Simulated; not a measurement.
# Ni4Pd4Ir4, r2SCAN: a self-consistent calculation at fixed positions

Program: an electronic-structure code (development build), plane waves with its own PAW datasets. The cell is a known structure type with other elements put in, at an estimated volume. It was generated, and needn't be a real material.

## Input

Lengths are in Å, energies in eV and positions fractional. Keys for the starting density, mixing and convergence are left out.

```yaml
crystal:
  lattice:
    - [0.0, 4.569766, 3.449598]
    - [0.0, -4.569766, 3.449598]
    - [5.278338, 0.0, -3.449598]
  atoms:
    - { symbol: Ni, position: [0.698, 0.314, 0.966] }
    - { symbol: Ni, position: [0.348, 0.732, 0.034] }
    - { symbol: Ni, position: [0.482, 0.598, 0.534] }
    - { symbol: Ni, position: [0.064, 0.948, 0.466] }
    - { symbol: Pd, position: [0.8667, 0.53984, 0.73014] }
    - { symbol: Pd, position: [0.8097, 0.13656, 0.26986] }
    - { symbol: Pd, position: [0.88656, 0.0597, 0.76986] }
    - { symbol: Pd, position: [0.28984, 0.1167, 0.23014] }
    - { symbol: Ir, position: [0.64864, 0.6168, 0.26544] }
    - { symbol: Ir, position: [0.35136, 0.3832, 0.73456] }
    - { symbol: Ir, position: [0.1332, 0.60136, 0.23456] }
    - { symbol: Ir, position: [0.3668, 0.89864, 0.76544] }
kpoints:
  mp_grid: { grid: [4, 4, 4], shift: [0.0, 0.0, 0.5] }
magnetization:
  spin_polarized: false
scf:
  occupations: { method: cold, width: 0.0117 }
  lower_state_search: "off"
hamiltonian:
  pseudopotentials: { kind: paw }
  xc: r2scan
basis:
  ecutwfc: 500
```

## Result

- Free energy: -99109.8204 eV per cell, -8259.1517 eV per atom (its zero depends on the PAW datasets)
- Energy extrapolated to zero smearing: -99109.8203 eV per cell
- Valence electrons: 212
- k-points at the start of the run: 15
- Spin: not polarised

Electrons near each atom are the smooth valence density's integral over a sphere (radii in Å: Ni 1.38, Pd 1.40, Ir 1.40). The spheres may overlap, only waves up to 11 Å⁻¹ are summed, and the values aren't ionic charges.

| Atom | Electrons |
|---|---|
| Ni 1 | 19.06 |
| Ni 2 | 19.06 |
| Ni 3 | 19.06 |
| Ni 4 | 19.06 |
| Pd 5 | 17.41 |
| Pd 6 | 17.41 |
| Pd 7 | 17.41 |
| Pd 8 | 17.41 |
| Ir 9 | 16.37 |
| Ir 10 | 16.37 |
| Ir 11 | 16.37 |
| Ir 12 | 16.37 |

Long-wave Fourier components of the smooth valence density, as its integral over the cell times exp(-iG·r), in electrons:

| h k l | d, Å | Re | Im |
|---|---|---|---|
| 0 1 0 | 4.882 | -5.72 | 8.50 |
| 0 1 -1 | 4.882 | -8.50 | -5.72 |
| 1 0 0 | 4.882 | -8.50 | -5.72 |
| 1 0 -1 | 4.882 | -5.72 | 8.50 |
| 1 -1 1 | 3.455 | -43.3 | 0.00 |
| 1 -1 -1 | 3.455 | -43.3 | 0.00 |
| 0 1 1 | 2.965 | -1.31 | -17.1 |
| 0 1 -2 | 2.965 | -17.1 | 1.31 |
| 1 0 1 | 2.965 | -17.1 | 1.31 |
| 1 0 -2 | 2.965 | -1.31 | -17.1 |
| 1 1 0 | 2.888 | 48.8 | -19.8 |
| 1 1 -2 | 2.888 | 48.8 | -19.8 |
| 0 2 -1 | 2.753 | 7.33 | -6.97 |
| 2 0 -1 | 2.753 | 7.33 | -6.97 |

This state isn't known to be the ground state.
